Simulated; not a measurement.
# SeNd, PBE: a self-consistent calculation at fixed positions

Program: an electronic-structure code (development build), plane waves with its own PAW datasets. The cell is a known structure type with other elements put in, then strained and with its atoms displaced. It was generated, and needn't be a real material.

## Input

Lengths are in Å, energies in eV and positions fractional. Keys for the starting density, mixing and convergence are left out.

```yaml
crystal:
  lattice:
    - [0.012806, 2.832399, 2.777118]
    - [2.854168, -0.013401, 2.803325]
    - [2.832791, 2.837229, 0.007977]
  atoms:
    - { symbol: Se, position: [0.509985, 0.489549, 0.527104] }
    - { symbol: Nd, position: [0.081747, 0.949692, 0.014756] }
kpoints:
  mp_grid: { grid: [6, 6, 6], shift: [0.0, 0.0, 0.0] }
magnetization:
  spin_polarized: false
scf:
  occupations: { method: fermi_dirac }
  lower_state_search: "off"
hamiltonian:
  pseudopotentials: { kind: paw }
  xc: pbe
basis:
  ecutwfc: 420
```

## Result

- Free energy: -12801.9392 eV per cell, -6400.9696 eV per atom (its zero depends on the PAW datasets)
- Energy extrapolated to zero smearing: -12801.6794 eV per cell
- Valence electrons: 30
- k-points at the start of the run: 112
- Spin: not polarised

Electrons near each atom are the smooth valence density's integral over a sphere (radii in Å: Se 1.40, Nd 1.40). The spheres may overlap, only waves up to 11 Å⁻¹ are summed, and the values aren't ionic charges.

| Atom | Electrons |
|---|---|
| Se 1 | 15.34 |
| Nd 2 | 11.76 |

Long-wave Fourier components of the smooth valence density, as the integral over the cell of the density times exp(-iG·r), in electrons:

| h k l | d, Å | Re | Im |
|---|---|---|---|
| 0 1 0 | 3.281 | -4.58 | 1.53 |
| 1 1 1 | 3.261 | -4.39 | -0.17 |
| 0 0 1 | 3.248 | -4.12 | 1.28 |
| 1 0 0 | 3.240 | -5.17 | -2.85 |
| 1 0 1 | 2.841 | 15.2 | -5.91 |
| 0 1 1 | 2.837 | 16.4 | 0.25 |
| 1 1 0 | 2.786 | 16.2 | -1.13 |
| 1 -1 0 | 2.011 | 9.92 | -3.35 |
| 1 1 2 | 2.005 | 10.3 | -3.77 |
| 1 2 1 | 2.000 | 10.9 | -0.71 |
| 0 1 -1 | 1.996 | 10.4 | 3.05 |
| 2 1 1 | 1.983 | 9.65 | -3.97 |
| 1 0 -1 | 1.976 | 10.4 | -0.41 |
| 1 -1 1 | 1.716 | -5.09 | 0.36 |

This state isn't known to be the ground state. Spin polarisation was switched off, and a magnetic state may lie much lower.
